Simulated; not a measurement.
# Y2Ge2Dy2, a composed functional: a self-consistent calculation at fixed positions

Program: an electronic-structure code (development build), plane waves with its own PAW datasets. The cell is a known structure type with other elements put in, at an estimated volume. It was generated, and needn't be a real material.

## Input

Lengths are in Å, energies in eV and positions fractional. Keys for the starting density, mixing and convergence are left out.

```yaml
crystal:
  lattice:
    - [4.35231816, 0.0, 0.0]
    - [0.0, 4.35231816, 0.0]
    - [0.0, 0.0, 8.20618107]
  atoms:
    - { symbol: "Y", position: [0.75, 0.25, 0.0] }
    - { symbol: "Y", position: [0.25, 0.75, 0.0] }
    - { symbol: Ge, position: [0.25, 0.25, 0.259] }
    - { symbol: Ge, position: [0.75, 0.75, 0.741] }
    - { symbol: Dy, position: [0.25, 0.25, 0.656] }
    - { symbol: Dy, position: [0.75, 0.75, 0.344] }
kpoints:
  mp_grid: { grid: [4, 4, 3], shift: [0.0, 0.0, 0.0] }
magnetization:
  spin_polarized: false
scf:
  occupations: { method: gaussian, width: 0.0374 }
  lower_state_search: "off"
hamiltonian:
  pseudopotentials: { kind: paw }
  xc: { exchange: { rpw86: 0.14, pbe: 0.86 }, correlation: pbe }
basis:
  ecutwfc: 420
```

## Result

- Free energy: -37531.0365 eV per cell, -6255.1728 eV per atom (its zero depends on the PAW datasets)
- Energy extrapolated to zero smearing: -37530.9991 eV per cell
- Valence electrons: 90
- k-points at the start of the run: 12
- Spin: not polarised

Electrons near each atom are the smooth valence density's integral over a sphere (radii in Å: Y 1.40, Ge 1.40, Dy 1.40). The spheres may overlap, only waves up to 11 Å⁻¹ are summed, and the values aren't ionic charges.

| Atom | Electrons |
|---|---|
| Y 1 | 9.09 |
| Y 2 | 9.09 |
| Ge 3 | 13.00 |
| Ge 4 | 13.00 |
| Dy 5 | 17.86 |
| Dy 6 | 17.86 |

Long-wave Fourier components of the smooth valence density, as its integral over the cell times exp(-iG·r), in electrons:

| h k l | d, Å | Re | Im |
|---|---|---|---|
| 0 0 1 | 8.206 | -2.53 | 0.00 |
| 0 0 2 | 4.103 | -20.0 | 0.00 |
| 0 1 1 | 3.845 | 2.42 | 0.00 |
| 0 1 -1 | 3.845 | -2.42 | 0.00 |
| 1 0 1 | 3.845 | 2.42 | 0.00 |
| 1 0 -1 | 3.845 | -2.42 | 0.00 |
| 1 1 0 | 3.078 | -34.8 | 0.00 |
| 1 -1 0 | 3.078 | 34.8 | 0.00 |
| 0 1 2 | 2.986 | -21.1 | 0.00 |
| 0 1 -2 | 2.986 | 21.1 | 0.00 |
| 1 0 2 | 2.986 | -21.1 | 0.00 |
| 1 0 -2 | 2.986 | 21.1 | 0.00 |
| 1 1 1 | 2.882 | 24.7 | 0.00 |
| 1 1 -1 | 2.882 | 24.7 | 0.00 |

A later search on this cell and these settings reached a state 15 meV per atom lower, so the state above isn't the ground state.
